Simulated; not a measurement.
# MnSbSr2O6, r2SCAN +U: a self-consistent calculation at fixed positions

Program: an electronic-structure code (development build), plane waves with its own PAW datasets. The cell is a known structure type with other elements put in, at an estimated volume. It was generated, and needn't be a real material.

## Input

Lengths are in Å, energies in eV and positions fractional. Keys for the starting density, mixing and convergence are left out.

```yaml
crystal:
  lattice:
    - [0.0, 3.98880754, 3.98880754]
    - [3.98880754, 0.0, 3.98880754]
    - [3.98880754, 3.98880754, 0.0]
  atoms:
    - { symbol: Mn, position: [0.0, 0.0, 0.0], spin: 4.0 }
    - { symbol: Sb, position: [0.5, 0.5, 0.5] }
    - { symbol: Sr, position: [0.25, 0.25, 0.25] }
    - { symbol: Sr, position: [0.75, 0.75, 0.75] }
    - { symbol: O, position: [0.748194477, 0.251805523, 0.251805523] }
    - { symbol: O, position: [0.251805523, 0.748194477, 0.748194477] }
    - { symbol: O, position: [0.251805523, 0.748194477, 0.251805523] }
    - { symbol: O, position: [0.748194477, 0.251805523, 0.748194477] }
    - { symbol: O, position: [0.251805523, 0.251805523, 0.748194477] }
    - { symbol: O, position: [0.748194477, 0.748194477, 0.251805523] }
kpoints:
  mp_grid: { grid: [4, 4, 4], shift: [0.0, 0.0, 0.0] }
magnetization:
  spin_polarized: true
scf:
  occupations: { method: fermi_dirac, width: 0.0571 }
hamiltonian:
  pseudopotentials: { kind: paw }
  xc: r2scan
  hubbard:
    projectors: all-electron-ortho-atomic
    sites: [{ species: Mn, l: d, u_eff: 5.67 }]
basis:
  ecutwfc: 500
```

## Result

- Free energy: -20931.5492 eV per cell, -2093.1549 eV per atom (its zero depends on the PAW datasets)
- Energy extrapolated to zero smearing: -20931.5416 eV per cell
- Valence electrons: 86
- k-points at the start of the run: 36 (the crystal's symmetry wasn't imposed)
- Spin: collinear
- Total spin moment of the cell: about 4.0 μB

Electrons near each atom are the smooth valence density's integral over a sphere (radii in Å: Mn 1.40, Sb 1.40, Sr 1.40, O 0.95). The spheres may overlap, only waves up to 11 Å⁻¹ are summed, and the values aren't ionic charges. The spin moments are the program's own, from other spheres that don't overlap.

| Atom | Electrons | Spin moment, μB |
|---|---|---|
| Mn 1 | 14.76 | 3.75 |
| Sb 2 | 13.99 | 0.02 |
| Sr 3 | 8.01 | 0.00 |
| Sr 4 | 8.01 | 0.00 |
| O 5 | 5.77 | -0.06 |
| O 6 | 5.77 | -0.06 |
| O 7 | 5.77 | -0.06 |
| O 8 | 5.77 | -0.06 |
| O 9 | 5.77 | -0.06 |
| O 10 | 5.77 | -0.06 |

Eigenvalues of the Hubbard occupation matrices (spin up; spin down):

- Mn 1 3d: 0.78 0.83 1.00 1.00 1.00; 0.05 0.05 0.05 0.12 0.12

Long-wave Fourier components of the smooth valence density, as the integral over the cell of the density times exp(-iG·r), in electrons:

| h k l | d, Å | Re | Im |
|---|---|---|---|
| 0 0 1 | 4.606 | 0.65 | 0.00 |
| 0 1 0 | 4.606 | 0.65 | 0.00 |
| 1 0 0 | 4.606 | 0.65 | 0.00 |
| 1 1 1 | 4.606 | 0.65 | 0.00 |
| 0 1 1 | 3.989 | 20.4 | 0.00 |
| 1 0 1 | 3.989 | 20.4 | 0.00 |
| 1 1 0 | 3.989 | 20.4 | 0.00 |
| 0 1 -1 | 2.821 | 17.9 | 0.00 |
| 1 0 -1 | 2.821 | 17.9 | 0.00 |
| 1 1 2 | 2.821 | 17.9 | 0.00 |
| 1 2 1 | 2.821 | 17.9 | 0.00 |
| 1 -1 0 | 2.821 | 17.9 | 0.00 |
| 2 1 1 | 2.821 | 17.9 | 0.00 |
| 0 1 2 | 2.405 | 1.70 | 0.00 |

This state isn't known to be the ground state.
